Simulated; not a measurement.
# Na2S4Sb2, r2SCAN50: a self-consistent calculation at fixed positions

Program: an electronic-structure code (development build), plane waves with its own PAW datasets. The cell matches entry 1530128 of the Crystallography Open Database, at 0.971 times its volume per atom. It carries a charge of -1 e.

## Input

Lengths are in Å, energies in eV and positions fractional. Keys for the starting density, mixing and convergence are left out.

```yaml
crystal:
  lattice:
    - [5.770955, 0.0, 0.0]
    - [-0.00705, 5.767984, 0.0]
    - [-2.693654, -2.69911, 5.589221]
  atoms:
    - { symbol: Na, position: [0.3684, 0.6338, 0.7495] }
    - { symbol: Na, position: [0.6316, 0.3662, 0.2505] }
    - { symbol: S, position: [0.3091, 0.1319, 0.7399] }
    - { symbol: S, position: [0.6909, 0.8681, 0.2601] }
    - { symbol: Sb, position: [0.10271, 0.89721, 0.25] }
    - { symbol: Sb, position: [0.89729, 0.10279, 0.75] }
    - { symbol: S, position: [0.1319, 0.3093, 0.2406] }
    - { symbol: S, position: [0.8681, 0.6907, 0.7594] }
kpoints:
  mp_grid: { grid: [2, 2, 2], shift: [0, 0, 0] }
magnetization:
  spin_polarized: false
scf:
  occupations: { method: methfessel_paxton, width: 0.0463 }
hamiltonian:
  pseudopotentials: { kind: paw }
  xc: r2scan50
total_charge: -1
basis:
  ecutwfc: 500
```

## Result

The hybrid ran on the mesh above. Its free energy and density were then corrected to a 4×4×3 mesh, by adding the change that an r2SCAN run showed between the two meshes.

- Free energy: -19593.7572 eV per cell, -2449.2197 eV per atom (its zero depends on the PAW datasets)
- Valence electrons: 73
- k-points at the start of the run: 8
- Spin: not polarised

Electrons near each atom are the smooth valence density's integral over a sphere (radii in Å: Na 1.40, S 1.32, Sb 1.40). The spheres may overlap, only waves up to 11 Å⁻¹ are summed, and the values aren't ionic charges.

| Atom | Electrons |
|---|---|
| Na 1 | 8.28 |
| Na 2 | 8.28 |
| S 3 | 5.44 |
| S 4 | 5.44 |
| Sb 5 | 13.11 |
| Sb 6 | 13.11 |
| S 7 | 5.45 |
| S 8 | 5.45 |

Long-wave Fourier components of the smooth valence density, as the integral over the cell of the density times exp(-iG·r), in electrons:

| h k l | d, Å | Re | Im |
|---|---|---|---|
| 0 0 1 | 5.589 | -0.12 | 0.00 |
| 1 0 0 | 5.197 | 11.5 | 0.00 |
| 0 1 0 | 5.194 | 11.7 | 0.00 |
| 1 0 -1 | 5.057 | 1.80 | 0.00 |
| 0 1 -1 | 5.056 | -1.65 | 0.00 |
| 1 -1 0 | 4.082 | 11.3 | 0.00 |
| 1 1 -1 | 4.073 | -0.20 | 0.00 |
| 1 1 0 | 3.368 | 21.2 | 0.00 |
| 1 -1 1 | 3.297 | -20.9 | 0.00 |
| 1 -1 -1 | 3.296 | 20.9 | 0.00 |
| 1 1 -2 | 3.220 | -20.7 | 0.00 |
| 1 0 1 | 3.179 | 0.45 | 0.00 |
| 0 1 1 | 3.178 | -0.47 | 0.00 |
| 0 1 -2 | 3.083 | -6.09 | 0.00 |

This state isn't known to be the ground state.
